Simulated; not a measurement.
# AuAgCs2Cl6, r2SCAN: a self-consistent calculation at fixed positions

Program: an electronic-structure code (development build), plane waves with its own PAW datasets. The cell is disordered. It was generated, and needn't be a real material.

## Input

Lengths are in Å, energies in eV and positions fractional. Keys for the starting density, mixing and convergence are left out.

```yaml
crystal:
  lattice:
    - [6.932758, 0.394243, 0.804051]
    - [-0.095338, 6.510673, 0.030642]
    - [0.752919, -0.38542, 6.901399]
  atoms:
    - { symbol: Au, position: [0.594323, 0.240454, 0.059141] }
    - { symbol: Ag, position: [0.495968, 0.315238, 0.611817] }
    - { symbol: Cs, position: [0.056214, 0.229543, 0.230282] }
    - { symbol: Cs, position: [0.983416, 0.829641, 0.721999] }
    - { symbol: Cl, position: [0.807573, 0.706969, 0.304282] }
    - { symbol: Cl, position: [0.464854, 0.948113, 0.324252] }
    - { symbol: Cl, position: [0.542417, 0.660292, 0.970662] }
    - { symbol: Cl, position: [0.180794, 0.717215, 0.119081] }
    - { symbol: Cl, position: [0.498688, 0.782946, 0.638918] }
    - { symbol: Cl, position: [0.405741, 0.56588, 0.322065] }
kpoints:
  mp_grid: { grid: [3, 3, 3], shift: [0.5, 0.0, 0.0] }
magnetization:
  spin_polarized: false
scf:
  occupations: { method: fermi_dirac }
  lower_state_search: "off"
hamiltonian:
  pseudopotentials: { kind: paw }
  xc: r2scan
basis:
  ecutwfc: 500
```

## Result

- Free energy: -38642.5696 eV per cell, -3864.2570 eV per atom (its zero depends on the PAW datasets)
- Energy extrapolated to zero smearing: -38642.4726 eV per cell
- Valence electrons: 98
- k-points at the start of the run: 14
- Spin: not polarised

Electrons near each atom are the smooth valence density's integral over a sphere (radii in Å: Au 1.40, Ag 1.40, Cs 1.40, Cl 1.28). The spheres may overlap, only waves up to 11 Å⁻¹ are summed, and the values aren't ionic charges.

| Atom | Electrons |
|---|---|
| Au 1 | 17.63 |
| Ag 2 | 17.73 |
| Cs 3 | 6.68 |
| Cs 4 | 6.68 |
| Cl 5 | 6.12 |
| Cl 6 | 6.15 |
| Cl 7 | 6.11 |
| Cl 8 | 6.15 |
| Cl 9 | 6.12 |
| Cl 10 | 6.24 |

Long-wave Fourier components of the smooth valence density, as the integral over the cell of the density times exp(-iG·r), in electrons:

| h k l | d, Å | Re | Im |
|---|---|---|---|
| 1 0 0 | 6.811 | -36.6 | 4.48 |
| 0 0 1 | 6.772 | 1.53 | -10.4 |
| 0 1 0 | 6.493 | -6.32 | -6.06 |
| 1 0 1 | 5.441 | 1.79 | 0.97 |
| 0 1 -1 | 4.842 | 0.99 | -3.32 |
| 1 1 0 | 4.835 | 14.9 | 19.7 |
| 1 -1 0 | 4.575 | 2.26 | -17.0 |
| 0 1 1 | 4.545 | 2.11 | -3.51 |
| 1 0 -1 | 4.346 | 4.86 | 11.1 |
| 1 -1 1 | 4.184 | -3.84 | 8.27 |
| 1 1 1 | 4.157 | 0.36 | 5.80 |
| 1 1 -1 | 3.745 | 15.1 | -3.65 |
| 1 -1 -1 | 3.491 | -19.7 | -8.76 |
| 2 0 0 | 3.406 | 31.9 | -9.84 |

This state isn't known to be the ground state.
